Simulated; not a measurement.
# Cu2F6Rb2Sb2, r2SCAN: a self-consistent calculation at fixed positions

Program: an electronic-structure code (development build), plane waves with its own PAW datasets. The cell is a known structure type with other elements put in, at an estimated volume. It was generated, and needn't be a real material.

## Input

Lengths are in Å, energies in eV and positions fractional. Keys for the starting density, mixing and convergence are left out.

```yaml
crystal:
  lattice:
    - [7.30743626, 0.0, 0.0]
    - [-0.99573238, 4.09085839, 0.0]
    - [-2.87772003, -2.28155797, 7.58809097]
  atoms:
    - { symbol: Cu, position: [0.7687, 0.4343, 0.0704] }
    - { symbol: Cu, position: [0.2313, 0.5657, 0.9296] }
    - { symbol: F, position: [0.435, 0.403, 0.32] }
    - { symbol: F, position: [0.565, 0.597, 0.68] }
    - { symbol: Rb, position: [0.6864, 0.0097, 0.3447] }
    - { symbol: Rb, position: [0.3136, 0.9903, 0.6553] }
    - { symbol: Sb, position: [0.1626, 0.3091, 0.2099] }
    - { symbol: Sb, position: [0.8374, 0.6909, 0.7901] }
    - { symbol: F, position: [0.125, 0.306, 0.415] }
    - { symbol: F, position: [0.875, 0.694, 0.585] }
    - { symbol: F, position: [0.236, 0.764, 0.301] }
    - { symbol: F, position: [0.764, 0.236, 0.699] }
kpoints:
  mp_grid: { grid: [3, 5, 3], shift: [0.5, 0.0, 0.0] }
magnetization:
  spin_polarized: false
scf:
  occupations: { method: fermi_dirac, width: 0.1462 }
  lower_state_search: "off"
hamiltonian:
  pseudopotentials: { kind: paw }
  xc: r2scan
basis:
  ecutwfc: 500
```

## Result

- Free energy: -37675.0508 eV per cell, -3139.5876 eV per atom (its zero depends on the PAW datasets)
- Energy extrapolated to zero smearing: -37675.0291 eV per cell
- Valence electrons: 128
- k-points at the start of the run: 23
- Spin: not polarised

Electrons near each atom are the smooth valence density's integral over a sphere (radii in Å: Cu 1.40, F 0.96, Rb 1.40, Sb 1.40). The spheres may overlap, only waves up to 11 Å⁻¹ are summed, and the values aren't ionic charges.

| Atom | Electrons |
|---|---|
| Cu 1 | 18.22 |
| Cu 2 | 18.22 |
| F 3 | 6.87 |
| F 4 | 6.87 |
| Rb 5 | 7.50 |
| Rb 6 | 7.50 |
| Sb 7 | 14.18 |
| Sb 8 | 14.18 |
| F 9 | 6.83 |
| F 10 | 6.83 |
| F 11 | 6.87 |
| F 12 | 6.87 |

Long-wave Fourier components of the smooth valence density, as its integral over the cell times exp(-iG·r), in electrons:

| h k l | d, Å | Re | Im |
|---|---|---|---|
| 0 0 1 | 7.588 | 9.35 | 0.00 |
| 1 0 0 | 6.500 | 10.4 | 0.00 |
| 1 0 -1 | 6.360 | 24.1 | 0.00 |
| 1 0 1 | 4.176 | -9.64 | 0.00 |
| 1 0 -2 | 4.066 | -20.3 | 0.00 |
| 0 1 -1 | 3.979 | -1.49 | 0.00 |
| 1 -1 0 | 3.970 | -3.34 | 0.00 |
| 0 1 0 | 3.918 | -39.1 | 0.00 |
| 0 0 2 | 3.794 | -12.9 | 0.00 |
| 1 -1 1 | 3.586 | -1.63 | 0.00 |
| 2 0 -1 | 3.549 | -5.42 | 0.00 |
| 1 -1 -1 | 3.453 | -26.2 | 0.00 |
| 2 0 0 | 3.250 | -47.4 | 0.00 |
| 0 1 -2 | 3.229 | -2.05 | 0.00 |

This state isn't known to be the ground state.
